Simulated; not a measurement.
# Te4In4Br4, PBE: a self-consistent calculation at fixed positions

Program: an electronic-structure code (development build), plane waves with its own PAW datasets. The cell is strained, with displaced atoms. It was generated, and needn't be a real material.

## Input

Lengths are in Å, energies in eV and positions fractional. Keys for the starting density, mixing and convergence are left out.

```yaml
crystal:
  lattice:
    - [7.388901, -0.008394, 0.064388]
    - [-0.008654, 7.493473, -0.017973]
    - [3.566631, -0.021515, 7.4824]
  atoms:
    - { symbol: Te, position: [0.765473, 0.095829, 0.435015] }
    - { symbol: Te, position: [0.732437, 0.605047, 0.074258] }
    - { symbol: Te, position: [0.203201, 0.900323, 0.540809] }
    - { symbol: Te, position: [0.262823, 0.408298, 0.920642] }
    - { symbol: In, position: [0.847029, 0.295793, 0.142923] }
    - { symbol: In, position: [0.656933, 0.82435, 0.355032] }
    - { symbol: In, position: [0.179947, 0.71928, 0.864348] }
    - { symbol: In, position: [0.370405, 0.202766, 0.644994] }
    - { symbol: Br, position: [0.763571, 0.135073, 0.903108] }
    - { symbol: Br, position: [0.745256, 0.567474, 0.598611] }
    - { symbol: Br, position: [0.23123, 0.904296, 0.073798] }
    - { symbol: Br, position: [0.245737, 0.407685, 0.419225] }
kpoints:
  mp_grid: { grid: [3, 3, 3], shift: [0.5, 0.0, 0.5] }
magnetization:
  spin_polarized: false
scf:
  occupations: { method: fermi_dirac }
  lower_state_search: "off"
hamiltonian:
  pseudopotentials: { kind: paw }
  xc: pbe
basis:
  ecutwfc: 420
```

## Result

- Free energy: -61447.2889 eV per cell, -5120.6074 eV per atom (its zero depends on the PAW datasets)
- Energy extrapolated to zero smearing: -61447.2885 eV per cell
- Valence electrons: 144
- k-points at the start of the run: 14
- Spin: not polarised

Electrons near each atom are the smooth valence density's integral over a sphere (radii in Å: Te 1.40, In 1.40, Br 1.40). The spheres may overlap, only waves up to 11 Å⁻¹ are summed, and the values aren't ionic charges.

| Atom | Electrons |
|---|---|
| Te 1 | 14.32 |
| Te 2 | 14.16 |
| Te 3 | 14.00 |
| Te 4 | 14.27 |
| In 5 | 11.50 |
| In 6 | 11.58 |
| In 7 | 11.58 |
| In 8 | 11.45 |
| Br 9 | 6.05 |
| Br 10 | 5.98 |
| Br 11 | 6.14 |
| Br 12 | 6.01 |

Long-wave Fourier components of the smooth valence density, as its integral over the cell times exp(-iG·r), in electrons:

| h k l | d, Å | Re | Im |
|---|---|---|---|
| 0 1 0 | 7.493 | 1.37 | -1.18 |
| 0 0 1 | 7.451 | -0.92 | -0.61 |
| 1 0 0 | 6.642 | 1.23 | 0.75 |
| 1 0 1 | 6.598 | 47.5 | -3.36 |
| 0 1 -1 | 5.296 | -35.2 | 4.63 |
| 0 1 1 | 5.271 | -29.6 | -1.89 |
| 1 -1 0 | 4.971 | -3.97 | -0.28 |
| 1 1 0 | 4.971 | 3.43 | 2.47 |
| 1 -1 1 | 4.962 | 14.2 | 1.68 |
| 1 1 1 | 4.942 | -15.3 | -2.49 |
| 1 0 -1 | 4.139 | -25.5 | 0.58 |
| 1 0 2 | 4.106 | 11.2 | -4.53 |
| 0 2 0 | 3.747 | -8.34 | 3.60 |
| 0 0 2 | 3.725 | 29.5 | 3.37 |

This state isn't known to be the ground state.
